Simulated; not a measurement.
# KNdS2, PBE +U: a self-consistent calculation at fixed positions

Program: an electronic-structure code (development build), plane waves with its own PAW datasets. The cell is strained, with displaced atoms. It was generated, and needn't be a real material.

## Input

Lengths are in Å, energies in eV and positions fractional. Keys for the starting density, mixing and convergence are left out.

```yaml
crystal:
  lattice:
    - [4.129393, -0.036736, 0.088267]
    - [-2.096511, 3.713956, -0.072119]
    - [-1.92051, 1.193561, 7.429012]
  atoms:
    - { symbol: K, position: [0.001511, 0.037394, 0.99736] }
    - { symbol: Nd, position: [0.471842, 0.483634, 0.497222] }
    - { symbol: S, position: [0.199311, 0.739439, 0.728195] }
    - { symbol: S, position: [0.777668, 0.250549, 0.304547] }
kpoints:
  mp_grid: { grid: [5, 5, 3], shift: [0.0, 0.0, 0.0] }
magnetization:
  spin_polarized: true
scf:
  occupations: { method: fermi_dirac, width: 0.086 }
hamiltonian:
  pseudopotentials: { kind: paw }
  xc: pbe
  hubbard:
    projectors: all-electron-ortho-atomic
    sites: [{ species: Nd, l: f, u_eff: 6.41 }]
basis:
  ecutwfc: 420
```

## Result

- Free energy: -10679.4721 eV per cell, -2669.8680 eV per atom (its zero depends on the PAW datasets)
- Energy extrapolated to zero smearing: -10679.4721 eV per cell
- Valence electrons: 35
- k-points at the start of the run: 38
- Spin: collinear
- Total spin moment of the cell: about 3.0 μB

Electrons near each atom are the smooth valence density's integral over a sphere (radii in Å: K 1.40, Nd 1.40, S 1.32). The spheres may overlap, only waves up to 11 Å⁻¹ are summed, and the values aren't ionic charges. The spin moments are the program's own, from other spheres that don't overlap.

| Atom | Electrons | Spin moment, μB |
|---|---|---|
| K 1 | 7.85 | 0.00 |
| Nd 2 | 11.37 | 2.97 |
| S 3 | 5.32 | -0.03 |
| S 4 | 5.39 | -0.03 |

Eigenvalues of the Hubbard occupation matrices (spin up; spin down):

- Nd 2 4f: 0.00 0.01 0.01 0.02 1.00 1.00 1.00; 0.00 0.00 0.00 0.00 0.01 0.01 0.01

Long-wave Fourier components of the smooth valence density, as its integral over the cell times exp(-iG·r), in electrons:

| h k l | d, Å | Re | Im |
|---|---|---|---|
| 0 0 1 | 7.477 | -6.59 | 0.24 |
| 0 0 2 | 3.738 | 7.74 | 1.83 |
| 0 1 0 | 3.654 | -2.46 | -2.21 |
| 1 -1 -1 | 3.558 | -1.88 | 0.79 |
| 1 0 0 | 3.548 | -0.12 | -1.30 |
| 1 -1 0 | 3.498 | 6.57 | 1.58 |
| 0 1 1 | 3.494 | 6.67 | 0.16 |
| 1 0 -1 | 3.379 | 6.52 | -0.09 |
| 0 1 -1 | 3.106 | 17.4 | 0.04 |
| 1 0 1 | 3.056 | 16.6 | 1.14 |
| 1 -1 -2 | 2.987 | 16.4 | 2.49 |
| 1 -1 1 | 2.884 | 0.78 | 0.47 |
| 0 1 2 | 2.832 | 1.08 | -2.22 |
| 1 0 -2 | 2.758 | -0.06 | -0.73 |

This state isn't known to be the ground state. An open f shell has many self-consistent states, and a run often ends in a higher one.
